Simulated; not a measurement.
# I6HfLa2, PBE: a self-consistent calculation at fixed positions

Program: an electronic-structure code (development build), plane waves with its own PAW datasets. The cell is a known structure type with other elements put in, at an estimated volume. It was generated, and needn't be a real material.

## Input

Lengths are in Å, energies in eV and positions fractional. Keys for the starting density, mixing and convergence are left out.

```yaml
crystal:
  lattice:
    - [0.0, 5.719354, 5.719354]
    - [5.719354, 0.0, 5.719354]
    - [5.719354, 5.719354, 0.0]
  atoms:
    - { symbol: I, position: [0.7563, 0.2437, 0.2437] }
    - { symbol: I, position: [0.2437, 0.7563, 0.2437] }
    - { symbol: I, position: [0.2437, 0.7563, 0.7563] }
    - { symbol: I, position: [0.7563, 0.2437, 0.7563] }
    - { symbol: I, position: [0.2437, 0.2437, 0.7563] }
    - { symbol: I, position: [0.7563, 0.7563, 0.2437] }
    - { symbol: Hf, position: [0.0, 0.0, 0.0] }
    - { symbol: La, position: [0.25, 0.25, 0.25] }
    - { symbol: La, position: [0.75, 0.75, 0.75] }
kpoints:
  mp_grid: { grid: [3, 3, 3], shift: [0.0, 0.0, 0.0] }
magnetization:
  spin_polarized: false
scf:
  occupations: { method: fermi_dirac, width: 0.0186 }
  lower_state_search: "off"
hamiltonian:
  pseudopotentials: { kind: paw }
  xc: pbe
basis:
  ecutwfc: 420
```

## Result

- Free energy: -73304.4564 eV per cell, -8144.9396 eV per atom (its zero depends on the PAW datasets)
- Energy extrapolated to zero smearing: -73304.4498 eV per cell
- Valence electrons: 150
- k-points at the start of the run: 4
- Spin: not polarised

Electrons near each atom are the smooth valence density's integral over a sphere (radii in Å: I 1.40, Hf 1.40, La 1.40). The spheres may overlap, only waves up to 11 Å⁻¹ are summed, and the values aren't ionic charges.

| Atom | Electrons |
|---|---|
| I 1 | 15.12 |
| I 2 | 15.12 |
| I 3 | 15.12 |
| I 4 | 15.12 |
| I 5 | 15.12 |
| I 6 | 15.12 |
| Hf 7 | 24.09 |
| La 8 | 8.08 |
| La 9 | 8.08 |

Long-wave Fourier components of the smooth valence density, as its integral over the cell times exp(-iG·r), in electrons:

| h k l | d, Å | Re | Im |
|---|---|---|---|
| 1 1 1 | 6.604 | 27.1 | 0.00 |
| 0 1 0 | 6.604 | 27.1 | 0.00 |
| 1 0 0 | 6.604 | 27.1 | 0.00 |
| 0 0 1 | 6.604 | 27.1 | 0.00 |
| 0 1 1 | 5.719 | 36.4 | 0.00 |
| 1 0 1 | 5.719 | 36.4 | 0.00 |
| 1 1 0 | 5.719 | 36.4 | 0.00 |
| 0 1 -1 | 4.044 | 7.16 | 0.00 |
| 1 0 -1 | 4.044 | 7.16 | 0.00 |
| 1 1 2 | 4.044 | 7.16 | 0.00 |
| 1 2 1 | 4.044 | 7.16 | 0.00 |
| 1 -1 0 | 4.044 | 7.16 | 0.00 |
| 2 1 1 | 4.044 | 7.16 | 0.00 |
| 0 2 1 | 3.449 | 18.0 | 0.00 |

This state isn't known to be the ground state.
